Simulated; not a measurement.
# Ir4Ce2Sn4, PBE: a self-consistent calculation at fixed positions

Program: an electronic-structure code (development build), plane waves with its own PAW datasets. The cell is strained, with displaced atoms. It was generated, and needn't be a real material.

## Input

Lengths are in Å, energies in eV and positions fractional. Keys for the starting density, mixing and convergence are left out.

```yaml
crystal:
  lattice:
    - [4.440444, -0.097368, -0.125217]
    - [-0.097368, 4.617013, 0.057873]
    - [-0.279546, 0.129201, 9.331415]
  atoms:
    - { symbol: Ir, position: [0.012306, 0.489979, 0.628612] }
    - { symbol: Ir, position: [0.510002, 0.993923, 0.358786] }
    - { symbol: Ce, position: [0.001922, 0.504638, 0.241292] }
    - { symbol: Ce, position: [0.507266, 0.005009, 0.759082] }
    - { symbol: Sn, position: [0.999872, 0.989215, 0.49855] }
    - { symbol: Sn, position: [0.508109, 0.497886, 0.49981] }
    - { symbol: Ir, position: [0.99891, 0.994563, 0.997585] }
    - { symbol: Ir, position: [0.501016, 0.504601, 0.995166] }
    - { symbol: Sn, position: [0.004358, 0.506818, 0.888191] }
    - { symbol: Sn, position: [0.51518, 0.996796, 0.104196] }
kpoints:
  mp_grid: { grid: [4, 4, 2], shift: [0.0, 0.0, 0.5] }
magnetization:
  spin_polarized: false
scf:
  occupations: { method: fermi_dirac }
  lower_state_search: "off"
hamiltonian:
  pseudopotentials: { kind: paw }
  xc: pbe
basis:
  ecutwfc: 420
```

## Result

- Free energy: -84990.6820 eV per cell, -8499.0682 eV per atom (its zero depends on the PAW datasets)
- Energy extrapolated to zero smearing: -84990.4443 eV per cell
- Valence electrons: 148
- k-points at the start of the run: 16
- Spin: not polarised

Electrons near each atom are the smooth valence density's integral over a sphere (radii in Å: Ir 1.40, Ce 1.40, Sn 1.40). The spheres may overlap, only waves up to 11 Å⁻¹ are summed, and the values aren't ionic charges.

| Atom | Electrons |
|---|---|
| Ir 1 | 16.39 |
| Ir 2 | 16.35 |
| Ce 3 | 9.34 |
| Ce 4 | 9.36 |
| Sn 5 | 12.71 |
| Sn 6 | 12.71 |
| Ir 7 | 16.42 |
| Ir 8 | 16.42 |
| Sn 9 | 13.09 |
| Sn 10 | 13.13 |

Long-wave Fourier components of the smooth valence density, as its integral over the cell times exp(-iG·r), in electrons:

| h k l | d, Å | Re | Im |
|---|---|---|---|
| 0 0 1 | 9.318 | 6.21 | 0.24 |
| 0 0 2 | 4.659 | 34.4 | 1.45 |
| 0 1 0 | 4.613 | -0.01 | 1.77 |
| 1 0 0 | 4.432 | 0.05 | 1.52 |
| 0 1 1 | 4.175 | 2.35 | -17.4 |
| 1 0 -1 | 4.094 | -2.76 | -17.3 |
| 0 1 -1 | 4.094 | -0.11 | 19.3 |
| 1 0 1 | 3.916 | 0.64 | 17.9 |
| 0 1 2 | 3.319 | -2.23 | 6.66 |
| 1 0 -2 | 3.307 | 1.45 | 6.29 |
| 1 -1 0 | 3.265 | -10.2 | 2.28 |
| 0 1 -2 | 3.238 | 0.40 | -4.01 |
| 1 -1 -1 | 3.140 | 3.70 | -0.54 |
| 1 1 0 | 3.131 | -9.55 | 2.56 |

This state isn't known to be the ground state.
